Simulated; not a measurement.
# Na4Mg2Pb2, r2SCAN: a self-consistent calculation at fixed positions

Program: an electronic-structure code (development build), plane waves with its own PAW datasets. The cell is strained, with displaced atoms. It was generated, and needn't be a real material.

## Input

Lengths are in Å, energies in eV and positions fractional. Keys for the starting density, mixing and convergence are left out.

```yaml
crystal:
  lattice:
    - [5.129385, 0.140615, -0.05962]
    - [-2.442916, 4.500169, -0.009841]
    - [-0.118668, -0.091131, 9.732649]
  atoms:
    - { symbol: Na, position: [0.31425, 0.624424, 0.603815] }
    - { symbol: Na, position: [0.631563, 0.334134, 0.063799] }
    - { symbol: Na, position: [0.336119, 0.649661, 0.907975] }
    - { symbol: Na, position: [0.705699, 0.408584, 0.402609] }
    - { symbol: Mg, position: [0.987591, 0.039452, 0.264794] }
    - { symbol: Mg, position: [0.975319, 0.983539, 0.746932] }
    - { symbol: Pb, position: [0.376361, 0.677815, 0.231785] }
    - { symbol: Pb, position: [0.653043, 0.270825, 0.754304] }
kpoints:
  mp_grid: { grid: [4, 4, 2], shift: [0.0, 0.0, 0.5] }
magnetization:
  spin_polarized: false
scf:
  occupations: { method: fermi_dirac, width: 0.0928 }
  lower_state_search: "off"
hamiltonian:
  pseudopotentials: { kind: paw }
  xc: r2scan
basis:
  ecutwfc: 500
```

## Result

- Free energy: -33650.0013 eV per cell, -4206.2502 eV per atom (its zero depends on the PAW datasets)
- Energy extrapolated to zero smearing: -33649.9873 eV per cell
- Valence electrons: 84
- k-points at the start of the run: 16
- Spin: not polarised

Electrons near each atom are the smooth valence density's integral over a sphere (radii in Å: Na 1.40, Mg 1.40, Pb 1.40). The spheres may overlap, only waves up to 11 Å⁻¹ are summed, and the values aren't ionic charges.

| Atom | Electrons |
|---|---|
| Na 1 | 8.25 |
| Na 2 | 8.28 |
| Na 3 | 8.28 |
| Na 4 | 8.26 |
| Mg 5 | 8.78 |
| Mg 6 | 8.83 |
| Pb 7 | 12.15 |
| Pb 8 | 12.21 |

Long-wave Fourier components of the smooth valence density, as the integral over the cell of the density times exp(-iG·r), in electrons:

| h k l | d, Å | Re | Im |
|---|---|---|---|
| 0 0 1 | 9.730 | 2.04 | 1.74 |
| 0 0 2 | 4.865 | -25.1 | 0.69 |
| 1 0 0 | 4.574 | -11.5 | 2.60 |
| 0 1 0 | 4.565 | -9.96 | -1.36 |
| 1 -1 0 | 4.369 | -5.22 | 5.38 |
| 1 0 -1 | 4.186 | -3.69 | -1.98 |
| 0 1 -1 | 4.160 | -4.06 | -3.55 |
| 0 1 1 | 4.106 | 5.45 | 1.91 |
| 1 0 1 | 4.093 | -7.50 | -0.78 |
| 1 -1 -1 | 4.003 | -5.07 | 4.99 |
| 1 -1 1 | 3.968 | 1.30 | -4.65 |
| 1 0 -2 | 3.382 | -4.88 | -4.25 |
| 0 1 -2 | 3.358 | -18.4 | 0.22 |
| 0 1 2 | 3.301 | -15.7 | -0.09 |

This state isn't known to be the ground state.
